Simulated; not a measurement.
# HPt, PBE: a self-consistent calculation at fixed positions

Program: an electronic-structure code (development build), plane waves with its own PAW datasets. The cell is a known structure type with other elements put in, at an estimated volume. It was generated, and needn't be a real material.

## Input

Lengths are in Å, energies in eV and positions fractional. Keys for the starting density, mixing and convergence are left out.

```yaml
crystal:
  lattice:
    - [3.044042, 0.0, 0.0]
    - [0.0, 3.044042, 0.0]
    - [0.0, 0.0, 3.044042]
  atoms:
    - { symbol: H, position: [0.0, 0.0, 0.0] }
    - { symbol: Pt, position: [0.5, 0.5, 0.5] }
kpoints:
  mp_grid: { grid: [6, 6, 6], shift: [0.5, 0.5, 0.5] }
magnetization:
  spin_polarized: false
scf:
  occupations: { method: fermi_dirac }
  lower_state_search: "off"
hamiltonian:
  pseudopotentials: { kind: paw }
  xc: pbe
basis:
  ecutwfc: 420
```

## Result

- Free energy: -12536.6081 eV per cell, -6268.3041 eV per atom (its zero depends on the PAW datasets)
- Energy extrapolated to zero smearing: -12536.5809 eV per cell
- Valence electrons: 19
- k-points at the start of the run: 10
- Spin: not polarised

Electrons near each atom are the smooth valence density's integral over a sphere (radii in Å: H 0.66, Pt 1.40). The spheres may overlap, only waves up to 11 Å⁻¹ are summed, and the values aren't ionic charges.

| Atom | Electrons |
|---|---|
| H 1 | 0.41 |
| Pt 2 | 16.52 |

Long-wave Fourier components of the smooth valence density, as its integral over the cell times exp(-iG·r), in electrons:

| h k l | d, Å | Re | Im |
|---|---|---|---|
| 0 0 1 | 3.044 | -10.4 | 0.00 |
| 0 1 0 | 3.044 | -10.4 | 0.00 |
| 1 0 0 | 3.044 | -10.4 | 0.00 |
| 0 1 1 | 2.152 | 7.56 | 0.00 |
| 0 1 -1 | 2.152 | 7.56 | 0.00 |
| 1 0 1 | 2.152 | 7.56 | 0.00 |
| 1 0 -1 | 2.152 | 7.56 | 0.00 |
| 1 1 0 | 2.152 | 7.56 | 0.00 |
| 1 -1 0 | 2.152 | 7.56 | 0.00 |
| 1 1 1 | 1.758 | -4.81 | 0.00 |
| 1 1 -1 | 1.758 | -4.81 | 0.00 |
| 1 -1 1 | 1.758 | -4.81 | 0.00 |
| 1 -1 -1 | 1.758 | -4.81 | 0.00 |
| 0 0 2 | 1.522 | 3.64 | 0.00 |

This state isn't known to be the ground state.
